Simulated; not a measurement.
# Zn8Er3, a composed functional: a self-consistent calculation at fixed positions

Program: an electronic-structure code (development build), plane waves with its own PAW datasets. The system is an isolated atom, molecule or cluster in a periodic box.

## Input

Lengths are in Å, energies in eV and positions fractional. Keys for the starting density, mixing and convergence are left out.

```yaml
crystal:
  lattice:
    - [16.07501, 0.0, 0.0]
    - [0.0, 16.07501, 0.0]
    - [0.0, 0.0, 16.07501]
  atoms:
    - { symbol: Zn, position: [0.5, 0.5, 0.5] }
    - { symbol: Zn, position: [0.418707993, 0.453066087, 0.626257989] }
    - { symbol: Er, position: [0.581275752, 0.359226415, 0.626257989] }
    - { symbol: Zn, position: [0.581259497, 0.546933913, 0.626257989] }
    - { symbol: Er, position: [0.418724248, 0.640773585, 0.626257989] }
    - { symbol: Zn, position: [0.418707993, 0.265386743, 0.626257989] }
    - { symbol: Zn, position: [0.743811001, 0.453066087, 0.626257989] }
    - { symbol: Zn, position: [0.418707993, 0.453066087, 0.373742011] }
    - { symbol: Zn, position: [0.337448496, 0.5, 0.5] }
    - { symbol: Er, position: [0.581275752, 0.359226415, 0.373742011] }
    - { symbol: Zn, position: [0.581259497, 0.546933913, 0.373742011] }
kpoints:
  mp_grid: { grid: [1, 1, 1], shift: [0.0, 0.0, 0.0] }
magnetization:
  spin_polarized: false
scf:
  occupations: { method: fermi_dirac }
  lower_state_search: "off"
hamiltonian:
  pseudopotentials: { kind: paw }
  xc:
    exchange: { pbe: { weight: 1.0, kappa: 1.125, mu: 0.1052 } }
    correlation: lyp
basis:
  ecutwfc: 420
```

## Result

- Free energy: -61910.4599 eV per cell, -5628.2236 eV per atom (its zero depends on the PAW datasets)
- Energy extrapolated to zero smearing: -61909.5313 eV per cell
- Valence electrons: 162
- k-points at the start of the run: 1
- Spin: not polarised

Electrons near each atom are the smooth valence density's integral over a sphere (radii in Å: Zn 1.40, Er 1.40). The spheres may overlap, only waves up to 11 Å⁻¹ are summed, and the values aren't ionic charges.

| Atom | Electrons |
|---|---|
| Zn 1 | 11.34 |
| Zn 2 | 11.16 |
| Er 3 | 19.95 |
| Zn 4 | 11.07 |
| Er 5 | 19.94 |
| Zn 6 | 10.88 |
| Zn 7 | 10.89 |
| Zn 8 | 11.07 |
| Zn 9 | 11.11 |
| Er 10 | 19.93 |
| Zn 11 | 10.97 |

Long-wave Fourier components of the smooth valence density, as its integral over the cell times exp(-iG·r), in electrons:

| h k l | d, Å | Re | Im |
|---|---|---|---|
| 0 0 1 | 16.075 | -119 | 32.2 |
| 0 1 0 | 16.075 | -122 | -31.8 |
| 1 0 0 | 16.075 | -126 | 6.41 |
| 0 1 1 | 11.367 | 90.6 | 3.74 |
| 0 1 -1 | 11.367 | 92.2 | 40.3 |
| 1 0 1 | 11.367 | 95.4 | -22.1 |
| 1 0 -1 | 11.367 | 89.4 | 19.2 |
| 1 1 0 | 11.367 | 108 | 17.4 |
| 1 -1 0 | 11.367 | 78.3 | -31.6 |
| 1 1 1 | 9.281 | -74.2 | -1.84 |
| 1 1 -1 | 9.281 | -85.3 | -28.0 |
| 1 -1 1 | 9.281 | -59.0 | 24.2 |
| 1 -1 -1 | 9.281 | -59.4 | 13.7 |
| 0 0 2 | 8.037 | 20.8 | -43.0 |

This state isn't known to be the ground state.
